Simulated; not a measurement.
# Ca2Ti2O6, r2SCAN +U: a self-consistent calculation at fixed positions

Program: an electronic-structure code (development build), plane waves with its own PAW datasets. The cell matches entry 1567490 of the Crystallography Open Database, at 1.050 times its volume per atom.

## Input

Lengths are in Å, energies in eV and positions fractional. Keys for the starting density, mixing and convergence are left out.

```yaml
crystal:
  lattice:
    - [3.96005322, 3.96005322, 0.0]
    - [3.96005322, -3.96005322, 0.0]
    - [0.0, 0.0, 3.96005322]
  atoms:
    - { symbol: Ca, position: [0.0, 0.0, 0.0] }
    - { symbol: Ca, position: [0.5, 0.5, 0.0] }
    - { symbol: Ti, position: [0.0, 0.5, 0.5] }
    - { symbol: Ti, position: [0.5, 0.0, 0.5] }
    - { symbol: O, position: [0.25, 0.75, 0.5] }
    - { symbol: O, position: [0.75, 0.25, 0.5] }
    - { symbol: O, position: [0.25, 0.25, 0.5] }
    - { symbol: O, position: [0.75, 0.75, 0.5] }
    - { symbol: O, position: [0.0, 0.5, 0.0] }
    - { symbol: O, position: [0.5, 0.0, 0.0] }
kpoints:
  mp_grid: { grid: [3, 3, 5], shift: [0.5, 0.5, 0.5] }
magnetization:
  spin_polarized: true
scf:
  occupations: { method: fermi_dirac }
hamiltonian:
  pseudopotentials: { kind: paw }
  xc: r2scan
  hubbard:
    projectors: all-electron-ortho-atomic
    sites: [{ species: Ti, l: d, u_eff: 1.91 }]
basis:
  ecutwfc: 500
```

## Result

- Free energy: -12078.1222 eV per cell, -1207.8122 eV per atom (its zero depends on the PAW datasets)
- Energy extrapolated to zero smearing: -12078.1222 eV per cell
- Valence electrons: 80
- k-points at the start of the run: 9
- Spin: collinear, with every site's spin moment under 0.01 μB

Electrons near each atom are the smooth valence density's integral over a sphere (radii in Å: Ca 1.40, Ti 1.40, O 0.95). The spheres may overlap, only waves up to 11 Å⁻¹ are summed, and the values aren't ionic charges.

| Atom | Electrons |
|---|---|
| Ca 1 | 8.26 |
| Ca 2 | 8.26 |
| Ti 3 | 11.71 |
| Ti 4 | 11.71 |
| O 5 | 5.74 |
| O 6 | 5.74 |
| O 7 | 5.74 |
| O 8 | 5.74 |
| O 9 | 5.74 |
| O 10 | 5.74 |

Long-wave Fourier components of the smooth valence density, as its integral over the cell times exp(-iG·r), in electrons:

| h k l | d, Å | Re | Im |
|---|---|---|---|
| 1 -1 0 | 3.960 | -13.9 | 0.00 |
| 0 0 1 | 3.960 | -13.9 | 0.00 |
| 1 1 0 | 3.960 | -13.9 | 0.00 |
| 0 2 0 | 2.800 | 15.2 | 0.00 |
| 1 -1 1 | 2.800 | 15.2 | 0.00 |
| 1 -1 -1 | 2.800 | 15.2 | 0.00 |
| 2 0 0 | 2.800 | 15.2 | 0.00 |
| 1 1 1 | 2.800 | 15.2 | 0.00 |
| 1 1 -1 | 2.800 | 15.2 | 0.00 |
| 0 2 1 | 2.286 | 19.1 | 0.00 |
| 0 2 -1 | 2.286 | 19.1 | 0.00 |
| 2 0 1 | 2.286 | 19.1 | 0.00 |
| 2 0 -1 | 2.286 | 19.1 | 0.00 |
| 2 -2 0 | 1.980 | 34.4 | 0.00 |

This state isn't known to be the ground state.
